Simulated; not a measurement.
# C2NdBaO4, r2SCAN: a self-consistent calculation at fixed positions

Program: an electronic-structure code (development build), plane waves with its own PAW datasets. The cell is a slab in vacuum. It was generated, and needn't be a real material.

## Input

Lengths are in Å, energies in eV and positions fractional. Keys for the starting density, mixing and convergence are left out.

```yaml
crystal:
  lattice:
    - [3.463467, 0.0, 0.0]
    - [0.3042, -8.193931, 0.0]
    - [0.0, 0.0, 18.75761126]
  atoms:
    - { symbol: C, position: [0.523607, 0.747375, 0.54651353] }
    - { symbol: C, position: [0.54358, 0.276988, 0.54685062] }
    - { symbol: Nd, position: [0.999238, 0.999969, 0.45462372] }
    - { symbol: Ba, position: [0.992018, 0.509029, 0.45450421] }
    - { symbol: O, position: [0.521502, 0.845073, 0.45314939] }
    - { symbol: O, position: [0.033059, 0.861824, 0.54381882] }
    - { symbol: O, position: [0.498217, 0.143677, 0.45394371] }
    - { symbol: O, position: [0.050638, 0.153303, 0.54474563] }
kpoints:
  mp_grid: { grid: [5, 3, 1], shift: [0.5, 0.0, 0.0] }
magnetization:
  spin_polarized: false
scf:
  occupations: { method: gaussian, width: 0.0214 }
  lower_state_search: standard
hamiltonian:
  pseudopotentials: { kind: paw }
  xc: r2scan
efield:
  axis: 3
  dipole_correction: true
basis:
  ecutwfc: 500
```

## Result

- Free energy: -16072.7565 eV per cell, -2009.0946 eV per atom (its zero depends on the PAW datasets)
- Energy extrapolated to zero smearing: -16072.7530 eV per cell
- Valence electrons: 56
- k-points at the start of the run: 8
- Spin: not polarised

Electrons near each atom are the smooth valence density's integral over a sphere (radii in Å: C 1.06, Nd 1.40, Ba 1.40, O 0.95). The spheres may overlap, only waves up to 11 Å⁻¹ are summed, and the values aren't ionic charges.

| Atom | Electrons |
|---|---|
| C 1 | 3.05 |
| C 2 | 3.00 |
| Nd 3 | 12.31 |
| Ba 4 | 7.34 |
| O 5 | 5.69 |
| O 6 | 5.56 |
| O 7 | 5.71 |
| O 8 | 5.49 |

Long-wave Fourier components of the smooth valence density, as its integral over the cell times exp(-iG·r), in electrons:

| h k l | d, Å | Re | Im |
|---|---|---|---|
| 0 0 1 | 18.758 | -52.8 | -4.28 |
| 0 0 2 | 9.379 | 44.0 | 7.51 |
| 0 1 0 | 8.194 | 17.5 | 0.41 |
| 0 1 1 | 7.509 | -16.3 | -1.75 |
| 0 1 -1 | 7.509 | -17.0 | 0.98 |
| 0 0 3 | 6.253 | -31.6 | -9.19 |
| 0 1 2 | 6.171 | 13.6 | 2.87 |
| 0 1 -2 | 6.171 | 14.8 | -2.26 |
| 0 1 3 | 4.971 | -9.77 | -3.66 |
| 0 1 -3 | 4.971 | -11.3 | 3.25 |
| 0 0 4 | 4.689 | 17.9 | 9.34 |
| 0 2 0 | 4.097 | 2.89 | 0.24 |
| 0 1 4 | 4.070 | 5.45 | 4.02 |
| 0 1 -4 | 4.070 | 7.00 | -3.81 |

This state isn't known to be the ground state.
